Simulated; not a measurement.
# O8Se2C2, a composed functional: a self-consistent calculation at fixed positions

Program: an electronic-structure code (development build), plane waves with its own PAW datasets. The cell is a crystal's, with a point defect. It was generated, and needn't be a real material.

## Input

Lengths are in Å, energies in eV and positions fractional. Keys for the starting density, mixing and convergence are left out.

```yaml
crystal:
  lattice:
    - [3.93475, 0.035282, 0.02206]
    - [-0.020738, 5.972221, -0.003772]
    - [-1.921508, -3.011299, 5.616977]
  atoms:
    - { symbol: O, position: [0.354778, 0.790642, 0.209034] }
    - { symbol: Se, position: [0.362652, 0.112937, 0.226286] }
    - { symbol: O, position: [0.833342, 0.253038, 0.495893] }
    - { symbol: O, position: [0.693464, 0.051956, 0.100367] }
    - { symbol: O, position: [0.359753, 0.422448, 0.219829] }
    - { symbol: O, position: [0.844685, 0.757741, 0.510373] }
    - { symbol: C, position: [0.887399, 0.367365, 0.753927] }
    - { symbol: C, position: [0.640883, 0.900062, 0.781705] }
    - { symbol: O, position: [0.092539, 0.963307, 0.909177] }
    - { symbol: O, position: [0.639488, 0.577174, 0.788222] }
    - { symbol: O, position: [0.621842, 0.202307, 0.773894] }
    - { symbol: Se, position: [0.629296, 0.617383, 0.243828] }
kpoints:
  mp_grid: { grid: [5, 4, 3], shift: [0.5, 0.5, 0.0] }
magnetization:
  spin_polarized: false
scf:
  occupations: { method: fermi_dirac }
  lower_state_search: "off"
hamiltonian:
  pseudopotentials: { kind: paw }
  xc: { exchange: r2scan, correlation: pbesol }
basis:
  ecutwfc: 500
```

## Result

- Free energy: -16003.6560 eV per cell, -1333.6380 eV per atom (its zero depends on the PAW datasets)
- Energy extrapolated to zero smearing: -16003.6055 eV per cell
- Valence electrons: 88
- k-points at the start of the run: 30
- Spin: not polarised

Electrons near each atom are the smooth valence density's integral over a sphere (radii in Å: O 0.95, Se 1.40, C 1.06). The spheres may overlap, only waves up to 11 Å⁻¹ are summed, and the values aren't ionic charges.

| Atom | Electrons |
|---|---|
| O 1 | 6.11 |
| Se 2 | 16.42 |
| O 3 | 5.71 |
| O 4 | 5.79 |
| O 5 | 6.18 |
| O 6 | 5.93 |
| C 7 | 3.97 |
| C 8 | 3.13 |
| O 9 | 5.66 |
| O 10 | 5.50 |
| O 11 | 5.58 |
| Se 12 | 19.05 |

Long-wave Fourier components of the smooth valence density, as its integral over the cell times exp(-iG·r), in electrons:

| h k l | d, Å | Re | Im |
|---|---|---|---|
| 0 0 1 | 5.626 | 5.88 | -21.1 |
| 0 1 -1 | 5.280 | 4.61 | -0.74 |
| 0 1 0 | 5.271 | 4.60 | -0.54 |
| 1 0 0 | 3.728 | -20.6 | 12.7 |
| 1 0 -1 | 3.700 | 6.55 | -26.6 |
| 1 1 -1 | 3.294 | 9.32 | -9.13 |
| 1 -1 0 | 3.277 | 9.28 | -9.89 |
| 0 1 -2 | 3.179 | 9.97 | 2.04 |
| 0 1 1 | 3.173 | 10.2 | 0.05 |
| 0 2 -1 | 2.986 | 30.3 | -0.45 |
| 1 1 0 | 2.854 | -1.44 | -9.67 |
| 1 -1 1 | 2.846 | -1.48 | -9.59 |
| 1 1 -2 | 2.832 | 2.13 | 7.29 |
| 1 -1 -1 | 2.818 | 3.01 | 7.69 |

This state isn't known to be the ground state.
